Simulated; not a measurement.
# S2SbCo2, PBE: a self-consistent calculation at fixed positions

Program: an electronic-structure code (development build), plane waves with its own PAW datasets. The cell is a known structure type with other elements put in, then strained and with its atoms displaced. It was generated, and needn't be a real material.

## Input

Lengths are in Å, energies in eV and positions fractional. Keys for the starting density, mixing and convergence are left out.

```yaml
crystal:
  lattice:
    - [0.018067, 3.680891, -0.003621]
    - [3.638012, 0.018067, 0.003574]
    - [1.821851, 1.85575, -6.314531]
  atoms:
    - { symbol: S, position: [0.454961, 0.323558, 0.255841] }
    - { symbol: S, position: [0.681123, 0.70513, 0.693304] }
    - { symbol: Sb, position: [0.957888, 0.923343, 0.021018] }
    - { symbol: Co, position: [0.74968, 0.229076, 0.498897] }
    - { symbol: Co, position: [0.205634, 0.726727, 0.483604] }
kpoints:
  mp_grid: { grid: [5, 5, 3], shift: [0.5, 0.0, 0.0] }
magnetization:
  spin_polarized: false
scf:
  occupations: { method: fermi_dirac }
  lower_state_search: "off"
hamiltonian:
  pseudopotentials: { kind: paw }
  xc: pbe
basis:
  ecutwfc: 420
```

## Result

- Free energy: -18540.1541 eV per cell, -3708.0308 eV per atom (its zero depends on the PAW datasets)
- Energy extrapolated to zero smearing: -18540.0565 eV per cell
- Valence electrons: 61
- k-points at the start of the run: 38
- Spin: not polarised

Electrons near each atom are the smooth valence density's integral over a sphere (radii in Å: S 1.32, Sb 1.40, Co 1.39). The spheres may overlap, only waves up to 11 Å⁻¹ are summed, and the values aren't ionic charges.

| Atom | Electrons |
|---|---|
| S 1 | 5.49 |
| S 2 | 5.80 |
| Sb 3 | 12.84 |
| Co 4 | 17.26 |
| Co 5 | 17.04 |

Long-wave Fourier components of the smooth valence density, as its integral over the cell times exp(-iG·r), in electrons:

| h k l | d, Å | Re | Im |
|---|---|---|---|
| 0 0 1 | 6.314 | -20.5 | -3.72 |
| 1 0 1 | 3.536 | 1.75 | 1.14 |
| 1 0 0 | 3.532 | 8.80 | 5.15 |
| 0 1 0 | 3.498 | 6.22 | 4.73 |
| 0 1 1 | 3.494 | 5.25 | 3.28 |
| 0 0 2 | 3.157 | 29.5 | -1.25 |
| 1 0 2 | 2.774 | 17.9 | 0.95 |
| 1 0 -1 | 2.768 | 8.22 | 1.06 |
| 0 1 -1 | 2.755 | 9.84 | 3.56 |
| 0 1 2 | 2.750 | 8.53 | 1.85 |
| 1 1 1 | 2.600 | -11.6 | -4.48 |
| 1 -1 0 | 2.575 | -12.2 | -2.83 |
| 1 1 0 | 2.404 | 25.3 | 11.5 |
| 1 1 2 | 2.404 | 26.0 | 11.6 |

This state isn't known to be the ground state.
